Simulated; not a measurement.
# Re2Ga2Si2, a composed functional: a self-consistent calculation at fixed positions

Program: an electronic-structure code (development build), plane waves with its own PAW datasets. The cell matches entry 4345680 of the Crystallography Open Database, at 0.974 times its volume per atom.

## Input

Lengths are in Å, energies in eV and positions fractional. Keys for the starting density, mixing and convergence are left out.

```yaml
crystal:
  lattice:
    - [3.166187, 0.0, 0.0]
    - [0.0, 3.166187, 0.0]
    - [0.0, 0.0, 7.983367]
  atoms:
    - { symbol: Re, position: [0.75, 0.75, 0.73063] }
    - { symbol: Re, position: [0.25, 0.25, 0.26937] }
    - { symbol: Ga, position: [0.25, 0.25, 0.9146] }
    - { symbol: Ga, position: [0.75, 0.75, 0.0854] }
    - { symbol: Si, position: [0.75, 0.75, 0.4152] }
    - { symbol: Si, position: [0.25, 0.25, 0.5848] }
kpoints:
  mp_grid: { grid: [6, 6, 3], shift: [0.0, 0.0, 0.0] }
magnetization:
  spin_polarized: false
scf:
  occupations: { method: fermi_dirac, width: 0.0338 }
  lower_state_search: "off"
hamiltonian:
  pseudopotentials: { kind: paw }
  xc: { exchange: r2scan, correlation: pbe }
basis:
  ecutwfc: 500
```

## Result

- Free energy: -30616.8631 eV per cell, -5102.8105 eV per atom (its zero depends on the PAW datasets)
- Energy extrapolated to zero smearing: -30616.8631 eV per cell
- Valence electrons: 64
- k-points at the start of the run: 20
- Spin: not polarised

Electrons near each atom are the smooth valence density's integral over a sphere (radii in Å: Re 1.40, Ga 1.40, Si 1.40). The spheres may overlap, only waves up to 11 Å⁻¹ are summed, and the values aren't ionic charges.

| Atom | Electrons |
|---|---|
| Re 1 | 14.00 |
| Re 2 | 14.00 |
| Ga 3 | 12.54 |
| Ga 4 | 12.54 |
| Si 5 | 4.07 |
| Si 6 | 4.07 |

Long-wave Fourier components of the smooth valence density, as its integral over the cell times exp(-iG·r), in electrons:

| h k l | d, Å | Re | Im |
|---|---|---|---|
| 0 0 1 | 7.983 | 11.9 | 0.00 |
| 0 0 2 | 3.992 | -8.68 | 0.00 |
| 0 1 1 | 2.943 | -5.91 | 0.00 |
| 0 1 -1 | 2.943 | 5.91 | 0.00 |
| 1 0 1 | 2.943 | -5.91 | 0.00 |
| 1 0 -1 | 2.943 | 5.91 | 0.00 |
| 0 0 3 | 2.661 | 4.62 | 0.00 |
| 0 1 2 | 2.481 | 16.5 | 0.00 |
| 0 1 -2 | 2.481 | -16.5 | 0.00 |
| 1 0 2 | 2.481 | 16.5 | 0.00 |
| 1 0 -2 | 2.481 | -16.5 | 0.00 |
| 1 1 0 | 2.239 | -26.7 | 0.00 |
| 1 -1 0 | 2.239 | 26.7 | 0.00 |
| 1 1 1 | 2.156 | -11.0 | 0.00 |

This state isn't known to be the ground state.
